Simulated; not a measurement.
# Li2Zn2P2F2, BLYP: a self-consistent calculation at fixed positions

Program: an electronic-structure code (development build), plane waves with its own PAW datasets. The cell is a known structure type with other elements put in, at an estimated volume. It was generated, and needn't be a real material.

## Input

Lengths are in Å, energies in eV and positions fractional. Keys for the starting density, mixing and convergence are left out.

```yaml
crystal:
  lattice:
    - [3.670195, 0.0, 0.0]
    - [0.0, 3.670195, 0.0]
    - [0.0, 0.0, 8.351244]
  atoms:
    - { symbol: Li, position: [0.25, 0.25, 0.33177] }
    - { symbol: Li, position: [0.75, 0.75, 0.66823] }
    - { symbol: Zn, position: [0.25, 0.75, 0.0] }
    - { symbol: Zn, position: [0.75, 0.25, 0.0] }
    - { symbol: P, position: [0.75, 0.75, 0.1491] }
    - { symbol: P, position: [0.25, 0.25, 0.8509] }
    - { symbol: F, position: [0.25, 0.75, 0.5] }
    - { symbol: F, position: [0.75, 0.25, 0.5] }
kpoints:
  mp_grid: { grid: [5, 5, 2], shift: [0.0, 0.0, 0.0] }
magnetization:
  spin_polarized: false
scf:
  occupations: { method: fermi_dirac }
  lower_state_search: "off"
hamiltonian:
  pseudopotentials: { kind: paw }
  xc: blyp
basis:
  ecutwfc: 420
```

## Result

- Free energy: -10207.9017 eV per cell, -1275.9877 eV per atom (its zero depends on the PAW datasets)
- Energy extrapolated to zero smearing: -10207.8283 eV per cell
- Valence electrons: 54
- k-points at the start of the run: 12
- Spin: not polarised

Electrons near each atom are the smooth valence density's integral over a sphere (radii in Å: Li 1.40, Zn 1.40, P 1.39, F 0.96). The spheres may overlap, only waves up to 11 Å⁻¹ are summed, and the values aren't ionic charges.

| Atom | Electrons |
|---|---|
| Li 1 | 2.45 |
| Li 2 | 2.45 |
| Zn 3 | 12.27 |
| Zn 4 | 12.27 |
| P 5 | 4.93 |
| P 6 | 4.93 |
| F 7 | 6.60 |
| F 8 | 6.60 |

Long-wave Fourier components of the smooth valence density, as its integral over the cell times exp(-iG·r), in electrons:

| h k l | d, Å | Re | Im |
|---|---|---|---|
| 0 0 1 | 8.351 | 11.3 | 0.00 |
| 0 0 2 | 4.176 | 28.4 | 0.00 |
| 0 1 1 | 3.360 | 0.34 | 0.00 |
| 0 1 -1 | 3.360 | -0.34 | 0.00 |
| 1 0 1 | 3.360 | 0.34 | 0.00 |
| 1 0 -1 | 3.360 | -0.34 | 0.00 |
| 0 0 3 | 2.784 | 6.25 | 0.00 |
| 0 1 2 | 2.757 | 5.89 | 0.00 |
| 0 1 -2 | 2.757 | -5.89 | 0.00 |
| 1 0 2 | 2.757 | 5.89 | 0.00 |
| 1 0 -2 | 2.757 | -5.89 | 0.00 |
| 1 1 0 | 2.595 | 19.7 | 0.00 |
| 1 -1 0 | 2.595 | -19.7 | 0.00 |
| 1 1 1 | 2.478 | 5.62 | 0.00 |

This state isn't known to be the ground state.
